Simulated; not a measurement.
# Cs3Si2Al2, a composed functional: a self-consistent calculation at fixed positions

Program: an electronic-structure code (development build), plane waves with its own PAW datasets. The cell is a known structure type with other elements put in, at an estimated volume. It was generated, and needn't be a real material.

## Input

Lengths are in Å, energies in eV and positions fractional. Keys for the starting density, mixing and convergence are left out.

```yaml
crystal:
  lattice:
    - [0.0, 0.0, 5.255024]
    - [4.347987, 0.0, 0.0]
    - [2.173993, 10.120135, -2.627512]
  atoms:
    - { symbol: Cs, position: [0.0, 0.5, 0.0] }
    - { symbol: Si, position: [0.3665, 0.6335, 0.733] }
    - { symbol: Si, position: [0.6335, 0.3665, 0.267] }
    - { symbol: Al, position: [0.4357, 0.0643, 0.8714] }
    - { symbol: Al, position: [0.5643, 0.9357, 0.1286] }
    - { symbol: Cs, position: [0.185, 0.815, 0.37] }
    - { symbol: Cs, position: [0.815, 0.185, 0.63] }
kpoints:
  mp_grid: { grid: [3, 3, 1], shift: [0, 0, 0] }
magnetization:
  spin_polarized: false
scf:
  occupations: { method: fermi_dirac, width: 0.0964 }
hamiltonian:
  pseudopotentials: { kind: paw }
  xc: { exchange: pbe, correlation: pbe, exx: { coeff: 0.202 } }
basis:
  ecutwfc: 420
```

## Result

The hybrid ran on the mesh above. Its free energy and density were then corrected to a 4×4×2 mesh, by adding the change that a PBE run showed between the two meshes.

- Free energy: -19368.0360 eV per cell, -2766.8623 eV per atom (its zero depends on the PAW datasets)
- Valence electrons: 41
- k-points at the start of the run: 5
- Spin: not polarised

Electrons near each atom are the smooth valence density's integral over a sphere (radii in Å: Cs 1.40, Si 1.40, Al 1.40). The spheres may overlap, only waves up to 11 Å⁻¹ are summed, and the values aren't ionic charges.

| Atom | Electrons |
|---|---|
| Cs 1 | 6.72 |
| Si 2 | 3.10 |
| Si 3 | 3.10 |
| Al 4 | 2.00 |
| Al 5 | 2.00 |
| Cs 6 | 6.71 |
| Cs 7 | 6.71 |

Long-wave Fourier components of the smooth valence density, as its integral over the cell times exp(-iG·r), in electrons:

| h k l | d, Å | Re | Im |
|---|---|---|---|
| 0 0 1 | 10.120 | -0.09 | 0.00 |
| 1 0 0 | 5.086 | 3.63 | 0.00 |
| 1 0 -1 | 5.086 | 3.65 | 0.00 |
| 0 0 2 | 5.060 | -0.41 | 0.00 |
| 0 1 1 | 4.251 | -1.77 | 0.00 |
| 0 1 0 | 4.251 | -1.77 | 0.00 |
| 1 0 1 | 4.146 | -1.69 | 0.00 |
| 1 0 -2 | 4.146 | -1.72 | 0.00 |
| 0 1 2 | 3.655 | -8.54 | 0.00 |
| 0 1 -1 | 3.655 | -8.55 | 0.00 |
| 0 0 3 | 3.373 | 9.28 | 0.00 |
| 1 1 0 | 3.350 | 5.08 | 0.00 |
| 1 -1 -1 | 3.350 | 5.09 | 0.00 |
| 1 0 2 | 3.207 | 11.2 | 0.00 |

This state isn't known to be the ground state.
